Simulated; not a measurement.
# Te4Mo2, PBE: a self-consistent calculation at fixed positions

Program: an electronic-structure code (development build), plane waves with its own PAW datasets. The cell is a known structure type with other elements put in, at an estimated volume. It was generated, and needn't be a real material.

## Input

Lengths are in Å, energies in eV and positions fractional. Keys for the starting density, mixing and convergence are left out.

```yaml
crystal:
  lattice:
    - [-3.48148, 3.48148, 3.041329]
    - [3.48148, -3.48148, 3.041329]
    - [3.48148, 3.48148, -3.041329]
  atoms:
    - { symbol: Te, position: [0.65156, 0.15156, 0.80312] }
    - { symbol: Te, position: [0.15156, 0.34844, 0.5] }
    - { symbol: Te, position: [0.34844, 0.84844, 0.19688] }
    - { symbol: Te, position: [0.84844, 0.65156, 0.5] }
    - { symbol: Mo, position: [0.25, 0.25, 0.0] }
    - { symbol: Mo, position: [0.75, 0.75, 0.0] }
kpoints:
  mp_grid: { grid: [4, 4, 4], shift: [0.5, 0.5, 0.5] }
magnetization:
  spin_polarized: false
scf:
  occupations: { method: gaussian, width: 0.1549 }
  lower_state_search: "off"
hamiltonian:
  pseudopotentials: { kind: paw }
  xc: pbe
basis:
  ecutwfc: 420
```

## Result

- Free energy: -37829.6673 eV per cell, -6304.9445 eV per atom (its zero depends on the PAW datasets)
- Energy extrapolated to zero smearing: -37829.6363 eV per cell
- Valence electrons: 92
- k-points at the start of the run: 11
- Spin: not polarised

Electrons near each atom are the smooth valence density's integral over a sphere (radii in Å: Te 1.40, Mo 1.40). The spheres may overlap, only waves up to 11 Å⁻¹ are summed, and the values aren't ionic charges.

| Atom | Electrons |
|---|---|
| Te 1 | 14.03 |
| Te 2 | 14.03 |
| Te 3 | 14.03 |
| Te 4 | 14.03 |
| Mo 5 | 12.35 |
| Mo 6 | 12.35 |

Long-wave Fourier components of the smooth valence density, as its integral over the cell times exp(-iG·r), in electrons:

| h k l | d, Å | Re | Im |
|---|---|---|---|
| 0 0 1 | 4.924 | 4.82 | 0.00 |
| 1 -1 0 | 4.924 | 4.82 | 0.00 |
| 1 -1 -1 | 3.482 | 3.86 | 0.00 |
| 1 -1 1 | 3.482 | 3.86 | 0.00 |
| 1 1 -1 | 3.041 | 22.2 | 0.00 |
| 0 1 1 | 2.772 | 26.8 | 0.00 |
| 1 -2 0 | 2.772 | -26.8 | 0.00 |
| 1 -2 1 | 2.772 | 26.8 | 0.00 |
| 2 -1 0 | 2.772 | 26.8 | 0.00 |
| 2 -1 -1 | 2.772 | -26.8 | 0.00 |
| 0 1 -2 | 2.772 | -26.8 | 0.00 |
| 1 0 1 | 2.772 | -26.8 | 0.00 |
| 1 0 -2 | 2.772 | 26.8 | 0.00 |
| 0 2 -1 | 2.587 | -23.8 | 0.00 |

This state isn't known to be the ground state.
